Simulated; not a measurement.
# Te6Au2Hf2Ag2, PBE: a self-consistent calculation at fixed positions

Program: an electronic-structure code (development build), plane waves with its own PAW datasets. The cell is a known structure type with other elements put in, at an estimated volume. It was generated, and needn't be a real material.

## Input

Lengths are in Å, energies in eV and positions fractional. Keys for the starting density, mixing and convergence are left out.

```yaml
crystal:
  lattice:
    - [8.55526, 0.0, 0.0]
    - [0.0, 4.009591, 0.0]
    - [-3.784964, 0.0, 9.618538]
  atoms:
    - { symbol: Te, position: [0.09686, 0.75, 0.86516] }
    - { symbol: Te, position: [0.90314, 0.25, 0.13484] }
    - { symbol: Au, position: [0.74309, 0.25, 0.71155] }
    - { symbol: Au, position: [0.25691, 0.75, 0.28845] }
    - { symbol: Te, position: [0.45401, 0.25, 0.1274] }
    - { symbol: Te, position: [0.54599, 0.75, 0.8726] }
    - { symbol: Hf, position: [0.69567, 0.75, 0.16492] }
    - { symbol: Hf, position: [0.30433, 0.25, 0.83508] }
    - { symbol: Te, position: [0.73584, 0.75, 0.4349] }
    - { symbol: Te, position: [0.26416, 0.25, 0.5651] }
    - { symbol: Ag, position: [0.07244, 0.75, 0.60204] }
    - { symbol: Ag, position: [0.92756, 0.25, 0.39796] }
kpoints:
  mp_grid: { grid: [3, 5, 2], shift: [0.5, 0.5, 0.5] }
magnetization:
  spin_polarized: false
scf:
  occupations: { method: fermi_dirac }
  lower_state_search: "off"
hamiltonian:
  pseudopotentials: { kind: paw }
  xc: pbe
basis:
  ecutwfc: 420
```

## Result

- Free energy: -114802.8040 eV per cell, -9566.9003 eV per atom (its zero depends on the PAW datasets)
- Energy extrapolated to zero smearing: -114802.7074 eV per cell
- Valence electrons: 224
- k-points at the start of the run: 9
- Spin: not polarised

Electrons near each atom are the smooth valence density's integral over a sphere (radii in Å: Te 1.40, Au 1.40, Hf 1.40, Ag 1.40). The spheres may overlap, only waves up to 11 Å⁻¹ are summed, and the values aren't ionic charges.

| Atom | Electrons |
|---|---|
| Te 1 | 14.22 |
| Te 2 | 14.22 |
| Au 3 | 17.55 |
| Au 4 | 17.55 |
| Te 5 | 14.23 |
| Te 6 | 14.23 |
| Hf 7 | 24.13 |
| Hf 8 | 24.13 |
| Te 9 | 14.21 |
| Te 10 | 14.21 |
| Ag 11 | 18.26 |
| Ag 12 | 18.26 |

Long-wave Fourier components of the smooth valence density, as its integral over the cell times exp(-iG·r), in electrons:

| h k l | d, Å | Re | Im |
|---|---|---|---|
| 0 0 1 | 9.618 | 0.75 | 0.00 |
| 1 0 0 | 7.961 | 7.55 | 0.00 |
| 1 0 -1 | 7.664 | -66.8 | 0.00 |
| 1 0 1 | 5.259 | -2.13 | 0.00 |
| 1 0 -2 | 5.007 | -12.8 | 0.00 |
| 0 0 2 | 4.809 | -26.0 | 0.00 |
| 2 0 -1 | 4.272 | -2.25 | 0.00 |
| 2 0 0 | 3.981 | -37.1 | 0.00 |
| 2 0 -2 | 3.832 | 37.1 | 0.00 |
| 0 1 1 | 3.701 | 19.6 | 0.00 |
| 0 1 -1 | 3.701 | -19.6 | 0.00 |
| 1 1 0 | 3.581 | -12.3 | 0.00 |
| 1 -1 0 | 3.581 | 12.3 | 0.00 |
| 1 0 2 | 3.577 | 34.4 | 0.00 |

This state isn't known to be the ground state.
